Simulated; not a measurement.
# Br6P2H2, r2SCAN: a self-consistent calculation at fixed positions

Program: an electronic-structure code (development build), plane waves with its own PAW datasets. The cell is a known structure type with other elements put in, at an estimated volume. It was generated, and needn't be a real material.

## Input

Lengths are in Å, energies in eV and positions fractional. Keys for the starting density, mixing and convergence are left out.

```yaml
crystal:
  lattice:
    - [3.30732, 5.728445, 0.0]
    - [-3.30732, 5.728445, 0.0]
    - [0.0, 0.0, 7.621133]
  atoms:
    - { symbol: Br, position: [0.69118, 0.94259, 0.0] }
    - { symbol: Br, position: [0.05741, 0.63377, 0.5] }
    - { symbol: Br, position: [0.36623, 0.69118, 0.0] }
    - { symbol: Br, position: [0.30882, 0.05741, 0.5] }
    - { symbol: Br, position: [0.94259, 0.36623, 0.0] }
    - { symbol: Br, position: [0.63377, 0.30882, 0.5] }
    - { symbol: P, position: [0.6667, 0.6666, 0.084] }
    - { symbol: P, position: [0.3334, 0.3333, 0.584] }
    - { symbol: H, position: [0.6667, 0.6666, 0.232] }
    - { symbol: H, position: [0.3334, 0.3333, 0.732] }
kpoints:
  mp_grid: { grid: [3, 3, 3], shift: [0.0, 0.0, 0.0] }
magnetization:
  spin_polarized: false
scf:
  occupations: { method: fermi_dirac }
  lower_state_search: "off"
hamiltonian:
  pseudopotentials: { kind: paw }
  xc: r2scan
basis:
  ecutwfc: 500
```

## Result

- Free energy: -18301.1833 eV per cell, -1830.1183 eV per atom (its zero depends on the PAW datasets)
- Energy extrapolated to zero smearing: -18301.0456 eV per cell
- Valence electrons: 54
- k-points at the start of the run: 14
- Spin: not polarised

Electrons near each atom are the smooth valence density's integral over a sphere (radii in Å: Br 1.40, P 1.39, H 0.66). The spheres may overlap, only waves up to 11 Å⁻¹ are summed, and the values aren't ionic charges.

| Atom | Electrons |
|---|---|
| Br 1 | 6.35 |
| Br 2 | 6.35 |
| Br 3 | 6.35 |
| Br 4 | 6.35 |
| Br 5 | 6.35 |
| Br 6 | 6.35 |
| P 7 | 6.26 |
| P 8 | 6.26 |
| H 9 | 1.03 |
| H 10 | 1.03 |

Long-wave Fourier components of the smooth valence density, as its integral over the cell times exp(-iG·r), in electrons:

| h k l | d, Å | Re | Im |
|---|---|---|---|
| 0 1 0 | 5.728 | -5.50 | 0.00 |
| 1 0 0 | 5.728 | -5.50 | 0.00 |
| 1 1 0 | 5.728 | -5.50 | 0.00 |
| 0 1 1 | 4.579 | 3.99 | 9.89 |
| 0 1 -1 | 4.579 | -3.99 | 9.88 |
| 1 0 1 | 4.579 | 3.99 | 9.88 |
| 1 0 -1 | 4.579 | -3.99 | 9.89 |
| 1 1 1 | 4.579 | -3.99 | -9.89 |
| 1 1 -1 | 4.579 | 3.99 | -9.89 |
| 0 0 2 | 3.811 | 25.0 | -4.86 |
| 1 -1 0 | 3.307 | -3.51 | 0.00 |
| 1 2 0 | 3.307 | -3.51 | 0.00 |
| 2 1 0 | 3.307 | -3.51 | 0.00 |
| 0 1 2 | 3.173 | -0.91 | 1.72 |

This state isn't known to be the ground state.
